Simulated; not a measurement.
# S4Cu2Sc2, r2SCAN: a self-consistent calculation at fixed positions

Program: an electronic-structure code (development build), plane waves with its own PAW datasets. The cell is a slab in vacuum. It was generated, and needn't be a real material.

## Input

Lengths are in Å, energies in eV and positions fractional. Keys for the starting density, mixing and convergence are left out.

```yaml
crystal:
  lattice:
    - [6.183112, 0.0, 0.0]
    - [-0.037423, -3.692122, 0.0]
    - [0.0, 0.0, 17.933624]
  atoms:
    - { symbol: S, position: [0.75805, 0.59862, 0.087476] }
    - { symbol: S, position: [0.72835, 0.126619, 0.278412] }
    - { symbol: S, position: [0.228641, 0.09493, 0.151769] }
    - { symbol: S, position: [0.218435, 0.650564, 0.335197] }
    - { symbol: Cu, position: [0.380941, 0.620428, 0.090341], spin: 1.0 }
    - { symbol: Cu, position: [0.373328, 0.12039, 0.279302], spin: 1.0 }
    - { symbol: Sc, position: [0.00299, 0.096642, 0.032619] }
    - { symbol: Sc, position: [0.983204, 0.615679, 0.218623] }
kpoints:
  mp_grid: { grid: [3, 5, 1], shift: [0.5, 0.5, 0.0] }
magnetization:
  spin_polarized: true
scf:
  occupations: { method: fermi_dirac }
hamiltonian:
  pseudopotentials: { kind: paw }
  xc: r2scan
basis:
  ecutwfc: 500
```

## Result

- Free energy: -21173.4470 eV per cell, -2646.6809 eV per atom (its zero depends on the PAW datasets)
- Energy extrapolated to zero smearing: -21173.3928 eV per cell
- Valence electrons: 84
- k-points at the start of the run: 8
- Spin: collinear
- Total spin moment of the cell: about 0.8 μB

Electrons near each atom are the smooth valence density's integral over a sphere (radii in Å: S 1.32, Cu 1.40, Sc 1.40). The spheres may overlap, only waves up to 11 Å⁻¹ are summed, and the values aren't ionic charges. The spin moments are the program's own, from other spheres that don't overlap.

| Atom | Electrons | Spin moment, μB |
|---|---|---|
| S 1 | 5.39 | 0.02 |
| S 2 | 5.31 | -0.02 |
| S 3 | 5.52 | 0.02 |
| S 4 | 5.27 | -0.03 |
| Cu 5 | 18.49 | 0.03 |
| Cu 6 | 18.71 | -0.04 |
| Sc 7 | 9.39 | 0.23 |
| Sc 8 | 9.45 | 0.01 |

Long-wave Fourier components of the smooth valence density, as its integral over the cell times exp(-iG·r), in electrons:

| h k l | d, Å | Re | Im |
|---|---|---|---|
| 0 0 1 | 17.934 | 29.3 | -60.1 |
| 0 0 2 | 8.967 | -16.5 | -21.3 |
| 1 0 0 | 6.183 | -5.74 | -23.6 |
| 0 0 3 | 5.978 | 11.6 | -2.60 |
| 1 0 1 | 5.845 | -16.2 | 2.50 |
| 1 0 -1 | 5.845 | 20.5 | -12.2 |
| 1 0 2 | 5.090 | 2.13 | 6.86 |
| 1 0 -2 | 5.090 | 9.52 | 6.79 |
| 0 0 4 | 4.483 | 8.08 | -31.4 |
| 1 0 3 | 4.298 | -4.91 | -0.55 |
| 1 0 -3 | 4.298 | 0.12 | -6.77 |
| 0 1 0 | 3.692 | 0.77 | 1.31 |
| 1 0 4 | 3.630 | -3.98 | 19.6 |
| 1 0 -4 | 3.630 | 20.0 | -11.5 |

This state isn't known to be the ground state.
